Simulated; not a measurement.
# Cu2H2, a composed functional: a self-consistent calculation at fixed positions

Program: an electronic-structure code (development build), plane waves with its own PAW datasets. The cell is strained, with displaced atoms. It was generated, and needn't be a real material.

## Input

Lengths are in Å, energies in eV and positions fractional. Keys for the starting density, mixing and convergence are left out.

```yaml
crystal:
  lattice:
    - [1.500002, 2.405117, -0.032423]
    - [-1.394422, 2.34416, -0.008036]
    - [-0.038895, -0.037255, 4.394274]
  atoms:
    - { symbol: Cu, position: [0.324073, 0.313882, 0.998712], spin: 1.0 }
    - { symbol: Cu, position: [0.693956, 0.680724, 0.499828], spin: 1.0 }
    - { symbol: H, position: [0.316927, 0.339744, 0.386969], spin: 0.0 }
    - { symbol: H, position: [0.714721, 0.665154, 0.877875], spin: 0.0 }
kpoints:
  mp_grid: { grid: [4, 5, 3], shift: [0, 0, 0] }
magnetization:
  spin_polarized: true
scf:
  occupations: { method: gaussian, width: 0.0543 }
hamiltonian:
  pseudopotentials: { kind: paw }
  xc:
    exchange: pbe
    correlation: pbe
    exx: [{ coeff: 0.287, omega: 0.44 }, { coeff: 0.123 }]
basis:
  ecutwfc: 420
```

## Result

The hybrid ran on the mesh above. Its free energy and density were then corrected to a 7×7×4 mesh, by adding the change that a PBE run showed between the two meshes.

- Free energy: -13279.6173 eV per cell, -3319.9043 eV per atom (its zero depends on the PAW datasets)
- Valence electrons: 40
- k-points at the start of the run: 31
- Spin: collinear, with every site's spin moment under 0.01 μB

Electrons near each atom are the smooth valence density's integral over a sphere (radii in Å: Cu 1.40, H 0.66). The spheres may overlap, only waves up to 11 Å⁻¹ are summed, and the values aren't ionic charges.

| Atom | Electrons |
|---|---|
| Cu 1 | 18.87 |
| Cu 2 | 18.90 |
| H 3 | 0.75 |
| H 4 | 0.75 |

Long-wave Fourier components of the smooth valence density, as the integral over the cell of the density times exp(-iG·r), in electrons:

| h k l | d, Å | Re | Im |
|---|---|---|---|
| 0 0 1 | 4.393 | -0.03 | 0.15 |
| 1 0 0 | 2.518 | -11.0 | 0.64 |
| 0 1 0 | 2.424 | -11.2 | -0.17 |
| 1 1 0 | 2.373 | -18.2 | 0.77 |
| 1 0 -1 | 2.207 | -0.64 | -21.9 |
| 0 0 2 | 2.197 | 24.6 | 1.22 |
| 1 0 1 | 2.163 | -1.72 | -21.5 |
| 0 1 1 | 2.127 | -0.08 | -21.3 |
| 0 1 -1 | 2.117 | 0.85 | -21.2 |
| 1 1 -1 | 2.102 | 0.22 | 17.1 |
| 1 1 1 | 2.074 | 1.03 | 16.6 |
| 1 0 -2 | 1.675 | -7.90 | 0.69 |
| 1 0 2 | 1.637 | -7.52 | 0.13 |
| 0 1 2 | 1.632 | -7.66 | -0.55 |

This state isn't known to be the ground state.
